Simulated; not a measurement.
# C2RbCsPd, PBE: a self-consistent calculation at fixed positions

Program: an electronic-structure code (development build), plane waves with its own PAW datasets. The cell is a crystal's, with a point defect. It was generated, and needn't be a real material.

## Input

Lengths are in Å, energies in eV and positions fractional. Keys for the starting density, mixing and convergence are left out.

```yaml
crystal:
  lattice:
    - [2.673959, 4.490967, -0.199518]
    - [-2.888211, 4.614666, -0.100805]
    - [-0.097436, -0.171149, 5.128033]
  atoms:
    - { symbol: C, position: [0.996401, 0.011575, 0.381962] }
    - { symbol: C, position: [0.994649, 0.000161, 0.619094] }
    - { symbol: Rb, position: [0.328119, 0.332996, 0.278785] }
    - { symbol: Cs, position: [0.662966, 0.667163, 0.723143] }
    - { symbol: Pd, position: [0.984067, 0.004939, 0.010458] }
kpoints:
  mp_grid: { grid: [4, 4, 4], shift: [0.5, 0.5, 0.0] }
magnetization:
  spin_polarized: false
scf:
  occupations: { method: fermi_dirac, width: 0.1264 }
  lower_state_search: "off"
hamiltonian:
  pseudopotentials: { kind: paw }
  xc: pbe
basis:
  ecutwfc: 420
```

## Result

- Free energy: -16412.3519 eV per cell, -3282.4704 eV per atom (its zero depends on the PAW datasets)
- Energy extrapolated to zero smearing: -16412.3515 eV per cell
- Valence electrons: 44
- k-points at the start of the run: 32
- Spin: not polarised

Electrons near each atom are the smooth valence density's integral over a sphere (radii in Å: C 1.06, Rb 1.40, Cs 1.40, Pd 1.40). The spheres may overlap, only waves up to 11 Å⁻¹ are summed, and the values aren't ionic charges.

| Atom | Electrons |
|---|---|
| C 1 | 4.48 |
| C 2 | 4.40 |
| Rb 3 | 7.48 |
| Cs 4 | 6.72 |
| Pd 5 | 17.69 |

Long-wave Fourier components of the smooth valence density, as its integral over the cell times exp(-iG·r), in electrons:

| h k l | d, Å | Re | Im |
|---|---|---|---|
| 0 0 1 | 5.117 | 8.23 | -1.63 |
| 0 1 0 | 4.843 | 15.9 | -1.32 |
| 1 0 0 | 4.641 | 15.7 | 0.88 |
| 1 1 0 | 4.542 | 15.5 | 1.46 |
| 1 0 -1 | 3.559 | 17.5 | 1.99 |
| 0 1 -1 | 3.521 | 17.6 | 0.28 |
| 1 1 -1 | 3.517 | 2.19 | 0.87 |
| 0 1 1 | 3.514 | 1.92 | -0.39 |
| 1 0 1 | 3.328 | 2.22 | 0.88 |
| 1 1 1 | 3.288 | 16.3 | 0.64 |
| 1 -1 0 | 2.777 | 21.2 | 1.88 |
| 1 2 0 | 2.713 | 20.7 | 0.39 |
| 2 1 0 | 2.607 | 19.4 | 2.11 |
| 0 0 2 | 2.558 | 5.45 | -0.85 |

This state isn't known to be the ground state.
